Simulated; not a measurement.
# Si6C6, r2SCAN: a self-consistent calculation at fixed positions

Program: an electronic-structure code (development build), plane waves with its own PAW datasets. The cell matches entry 9010158 of the Crystallography Open Database, at 1.015 times its volume per atom.

## Input

Lengths are in Å, energies in eV and positions fractional. Keys for the starting density, mixing and convergence are left out.

```yaml
crystal:
  lattice:
    - [1.547963, 2.681146, 0.0]
    - [-1.547963, 2.681146, 0.0]
    - [0.0, 0.0, 15.198072]
  atoms:
    - { symbol: Si, position: [0.0, 0.0, 0.0] }
    - { symbol: Si, position: [0.0, 0.0, 0.5] }
    - { symbol: Si, position: [0.33333, 0.33334, 0.1664] }
    - { symbol: Si, position: [0.66666, 0.66667, 0.6664] }
    - { symbol: Si, position: [0.66667, 0.66666, 0.3329] }
    - { symbol: Si, position: [0.33334, 0.33333, 0.8329] }
    - { symbol: C, position: [0.33333, 0.33334, 0.0412] }
    - { symbol: C, position: [0.66666, 0.66667, 0.5412] }
    - { symbol: C, position: [0.66667, 0.66666, 0.208] }
    - { symbol: C, position: [0.33334, 0.33333, 0.708] }
    - { symbol: C, position: [0.0, 0.0, 0.3746] }
    - { symbol: C, position: [0.0, 0.0, 0.8746] }
kpoints:
  mp_grid: { grid: [7, 7, 2], shift: [0.0, 0.0, 0.0] }
magnetization:
  spin_polarized: false
scf:
  occupations: { method: fermi_dirac }
  lower_state_search: "off"
hamiltonian:
  pseudopotentials: { kind: paw }
  xc: r2scan
basis:
  ecutwfc: 500
```

## Result

- Free energy: -5347.9688 eV per cell, -445.6641 eV per atom (its zero depends on the PAW datasets)
- Energy extrapolated to zero smearing: -5347.9688 eV per cell
- Valence electrons: 48
- k-points at the start of the run: 16
- Spin: not polarised

Electrons near each atom are the smooth valence density's integral over a sphere (radii in Å: Si 1.40, C 1.06). The spheres may overlap, only waves up to 11 Å⁻¹ are summed, and the values aren't ionic charges.

| Atom | Electrons |
|---|---|
| Si 1 | 4.46 |
| Si 2 | 4.46 |
| Si 3 | 4.45 |
| Si 4 | 4.45 |
| Si 5 | 4.45 |
| Si 6 | 4.45 |
| C 7 | 4.26 |
| C 8 | 4.26 |
| C 9 | 4.26 |
| C 10 | 4.26 |
| C 11 | 4.26 |
| C 12 | 4.26 |

Long-wave Fourier components of the smooth valence density, as its integral over the cell times exp(-iG·r), in electrons:

| h k l | d, Å | Re | Im |
|---|---|---|---|
| 0 0 2 | 7.599 | -0.02 | -0.01 |
| 0 0 4 | 3.800 | 0.02 | -0.04 |
| 1 1 1 | 2.640 | -2.76 | 3.88 |
| 1 1 -1 | 2.640 | 2.76 | 3.88 |
| 0 1 1 | 2.640 | 2.76 | -3.88 |
| 0 1 -1 | 2.640 | -2.76 | -3.88 |
| 1 0 1 | 2.640 | 2.76 | -3.88 |
| 1 0 -1 | 2.640 | -2.76 | -3.88 |
| 0 0 6 | 2.533 | 3.56 | -12.6 |
| 0 1 2 | 2.528 | 1.63 | 6.30 |
| 0 1 -2 | 2.528 | 1.63 | -6.30 |
| 1 0 2 | 2.528 | 1.63 | 6.30 |
| 1 0 -2 | 2.528 | 1.63 | -6.30 |
| 1 1 2 | 2.528 | 1.63 | 6.30 |

This state isn't known to be the ground state.
